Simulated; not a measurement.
# Si2P4Zn2, PBEsol: a self-consistent calculation at fixed positions

Program: an electronic-structure code (development build), plane waves with its own PAW datasets. The cell is a known structure type with other elements put in, at an estimated volume. It was generated, and needn't be a real material.

## Input

Lengths are in Å, energies in eV and positions fractional. Keys for the starting density, mixing and convergence are left out.

```yaml
crystal:
  lattice:
    - [0.0, 5.329597, 0.0]
    - [5.329597, 0.0, 0.0]
    - [2.664799, 2.664799, -5.329597]
  atoms:
    - { symbol: Si, position: [0.5, 0.5, 0.0] }
    - { symbol: Si, position: [0.25, 0.75, 0.5] }
    - { symbol: P, position: [0.375, 0.362, 0.75] }
    - { symbol: P, position: [0.638, 0.125, 0.25] }
    - { symbol: P, position: [0.875, 0.888, 0.75] }
    - { symbol: P, position: [0.112, 0.625, 0.25] }
    - { symbol: Zn, position: [0.0, 0.0, 0.0] }
    - { symbol: Zn, position: [0.75, 0.25, 0.5] }
kpoints:
  mp_grid: { grid: [4, 4, 4], shift: [0.0, 0.0, 0.0] }
magnetization:
  spin_polarized: false
scf:
  occupations: { method: fermi_dirac, width: 0.0657 }
  lower_state_search: "off"
hamiltonian:
  pseudopotentials: { kind: paw }
  xc: pbesol
basis:
  ecutwfc: 420
```

## Result

- Free energy: -10766.9703 eV per cell, -1345.8713 eV per atom (its zero depends on the PAW datasets)
- Energy extrapolated to zero smearing: -10766.9703 eV per cell
- Valence electrons: 52
- k-points at the start of the run: 13
- Spin: not polarised

Electrons near each atom are the smooth valence density's integral over a sphere (radii in Å: Si 1.40, P 1.39, Zn 1.40). The spheres may overlap, only waves up to 11 Å⁻¹ are summed, and the values aren't ionic charges.

| Atom | Electrons |
|---|---|
| Si 1 | 3.44 |
| Si 2 | 3.44 |
| P 3 | 4.72 |
| P 4 | 4.72 |
| P 5 | 4.72 |
| P 6 | 4.72 |
| Zn 7 | 11.86 |
| Zn 8 | 11.86 |

Long-wave Fourier components of the smooth valence density, as its integral over the cell times exp(-iG·r), in electrons:

| h k l | d, Å | Re | Im |
|---|---|---|---|
| 0 1 0 | 4.767 | 8.28 | -8.28 |
| 1 0 0 | 4.767 | 8.28 | 8.28 |
| 0 1 1 | 4.767 | 8.28 | 8.28 |
| 1 0 1 | 4.767 | 8.28 | -8.28 |
| 1 1 0 | 3.077 | 19.3 | 7.58 |
| 1 1 2 | 3.077 | 19.3 | -7.58 |
| 1 -1 1 | 3.077 | 19.3 | 7.58 |
| 1 -1 -1 | 3.077 | 19.3 | -7.58 |
| 0 1 2 | 2.956 | 7.25 | -7.25 |
| 0 1 -1 | 2.956 | 7.25 | 7.25 |
| 1 0 2 | 2.956 | 7.25 | 7.25 |
| 1 0 -1 | 2.956 | 7.25 | -7.25 |
| 0 0 2 | 2.665 | 11.8 | 0.00 |
| 0 2 1 | 2.665 | 11.8 | 0.00 |

This state isn't known to be the ground state.
